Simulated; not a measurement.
# Se2B8Na4, a composed functional: a self-consistent calculation at fixed positions

Program: an electronic-structure code (development build), plane waves with its own PAW datasets. The cell is a known structure type with other elements put in, at an estimated volume. It was generated, and needn't be a real material.

## Input

Lengths are in Å, energies in eV and positions fractional. Keys for the starting density, mixing and convergence are left out.

```yaml
crystal:
  lattice:
    - [-3.006918, 0.0, 5.010544]
    - [3.006918, 0.0, 5.010544]
    - [3.006918, 6.207099, 0.0]
  atoms:
    - { symbol: Se, position: [0.125, 0.125, 0.25] }
    - { symbol: Se, position: [0.875, 0.875, 0.75] }
    - { symbol: B, position: [0.3036, 0.1386, 0.1018] }
    - { symbol: B, position: [0.1386, 0.3036, 0.3982] }
    - { symbol: B, position: [0.2596, 0.7982, 0.3982] }
    - { symbol: B, position: [0.7982, 0.2596, 0.1018] }
    - { symbol: B, position: [0.6964, 0.8614, 0.8982] }
    - { symbol: B, position: [0.8614, 0.6964, 0.6018] }
    - { symbol: B, position: [0.7404, 0.2018, 0.6018] }
    - { symbol: B, position: [0.2018, 0.7404, 0.8982] }
    - { symbol: Na, position: [0.441, 0.441, 0.25] }
    - { symbol: Na, position: [0.809, 0.809, 0.25] }
    - { symbol: Na, position: [0.559, 0.559, 0.75] }
    - { symbol: Na, position: [0.191, 0.191, 0.75] }
kpoints:
  mp_grid: { grid: [4, 4, 3], shift: [0.0, 0.0, 0.0] }
magnetization:
  spin_polarized: false
scf:
  occupations: { method: cold, width: 0.0229 }
  lower_state_search: "off"
hamiltonian:
  pseudopotentials: { kind: paw }
  xc: { exchange: { b88: 0.32, rpw86: 0.68 }, correlation: pbesol }
basis:
  ecutwfc: 420
```

## Result

- Free energy: -18208.6338 eV per cell, -1300.6167 eV per atom (its zero depends on the PAW datasets)
- Energy extrapolated to zero smearing: -18208.6335 eV per cell
- Valence electrons: 92
- k-points at the start of the run: 17
- Spin: not polarised

Electrons near each atom are the smooth valence density's integral over a sphere (radii in Å: Se 1.40, B 1.15, Na 1.40). The spheres may overlap, only waves up to 11 Å⁻¹ are summed, and the values aren't ionic charges.

| Atom | Electrons |
|---|---|
| Se 1 | 17.28 |
| Se 2 | 17.28 |
| B 3 | 3.19 |
| B 4 | 3.19 |
| B 5 | 3.19 |
| B 6 | 3.19 |
| B 7 | 3.19 |
| B 8 | 3.19 |
| B 9 | 3.19 |
| B 10 | 3.19 |
| Na 11 | 8.70 |
| Na 12 | 8.70 |
| Na 13 | 8.70 |
| Na 14 | 8.70 |

Long-wave Fourier components of the smooth valence density, as its integral over the cell times exp(-iG·r), in electrons:

| h k l | d, Å | Re | Im |
|---|---|---|---|
| 0 1 0 | 4.762 | 12.3 | 0.00 |
| 0 1 1 | 4.762 | -12.4 | 0.00 |
| 1 0 0 | 4.762 | 12.3 | 0.00 |
| 1 0 -1 | 4.762 | 12.4 | 0.00 |
| 1 1 1 | 3.899 | -8.06 | 0.00 |
| 1 1 -1 | 3.899 | 8.06 | 0.00 |
| 0 1 -1 | 3.227 | 13.0 | 0.00 |
| 0 1 2 | 3.227 | -13.0 | 0.00 |
| 1 0 1 | 3.227 | -13.0 | 0.00 |
| 1 0 -2 | 3.227 | -13.0 | 0.00 |
| 0 0 2 | 3.103 | -45.4 | 0.00 |
| 1 2 0 | 2.843 | -34.0 | 0.00 |
| 1 2 1 | 2.843 | -34.0 | 0.00 |
| 2 1 0 | 2.843 | -34.0 | 0.00 |

This state isn't known to be the ground state.
